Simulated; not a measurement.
# Zn2N2Ca4, PBE: a self-consistent calculation at fixed positions

Program: an electronic-structure code (development build), plane waves with its own PAW datasets. The cell is a known structure type with other elements put in, at an estimated volume. It was generated, and needn't be a real material.

## Input

Lengths are in Å, energies in eV and positions fractional. Keys for the starting density, mixing and convergence are left out.

```yaml
crystal:
  lattice:
    - [1.700132, 2.944711, 0.0]
    - [-1.700132, 2.944711, 0.0]
    - [0.0, 0.0, 19.453666]
  atoms:
    - { symbol: Zn, position: [0.3333, 0.3334, 0.75] }
    - { symbol: Zn, position: [0.6666, 0.6667, 0.25] }
    - { symbol: "N", position: [0.0, 0.0, 0.0] }
    - { symbol: "N", position: [0.0, 0.0, 0.5] }
    - { symbol: Ca, position: [0.3333, 0.3334, 0.0826] }
    - { symbol: Ca, position: [0.6666, 0.6667, 0.5826] }
    - { symbol: Ca, position: [0.3333, 0.3334, 0.4174] }
    - { symbol: Ca, position: [0.6667, 0.6667, 0.9174] }
kpoints:
  mp_grid: { grid: [6, 6, 1], shift: [0.0, 0.0, 0.0] }
magnetization:
  spin_polarized: false
scf:
  occupations: { method: methfessel_paxton, width: 0.0419 }
  lower_state_search: "off"
hamiltonian:
  pseudopotentials: { kind: paw }
  xc: pbe
basis:
  ecutwfc: 420
```

## Result

- Free energy: -14674.9052 eV per cell, -1834.3631 eV per atom (its zero depends on the PAW datasets)
- Energy extrapolated to zero smearing: -14674.9046 eV per cell
- Valence electrons: 74
- k-points at the start of the run: 20
- Spin: not polarised

Electrons near each atom are the smooth valence density's integral over a sphere (radii in Å: Zn 1.40, N 1.02, Ca 1.40). The spheres may overlap, only waves up to 11 Å⁻¹ are summed, and the values aren't ionic charges.

| Atom | Electrons |
|---|---|
| Zn 1 | 10.82 |
| Zn 2 | 10.82 |
| N 3 | 4.62 |
| N 4 | 4.62 |
| Ca 5 | 8.51 |
| Ca 6 | 8.51 |
| Ca 7 | 8.51 |
| Ca 8 | 8.51 |

Long-wave Fourier components of the smooth valence density, as its integral over the cell times exp(-iG·r), in electrons:

| h k l | d, Å | Re | Im |
|---|---|---|---|
| 0 0 2 | 9.727 | 5.71 | 0.00 |
| 0 0 4 | 4.863 | 15.3 | 0.00 |
| 0 0 6 | 3.242 | -33.5 | 0.00 |
| 0 1 0 | 2.945 | -12.5 | 0.01 |
| 1 0 0 | 2.945 | -12.5 | 0.00 |
| 1 1 0 | 2.945 | -12.5 | 0.00 |
| 0 1 1 | 2.912 | 4.86 | 0.00 |
| 0 1 -1 | 2.912 | -4.86 | 0.00 |
| 1 0 1 | 2.912 | 4.86 | 0.00 |
| 1 0 -1 | 2.912 | -4.86 | 0.00 |
| 1 1 1 | 2.912 | -4.87 | 0.00 |
| 1 1 -1 | 2.912 | 4.86 | 0.00 |
| 0 1 2 | 2.818 | 9.28 | 0.00 |
| 0 1 -2 | 2.818 | 9.28 | 0.00 |

This state isn't known to be the ground state.
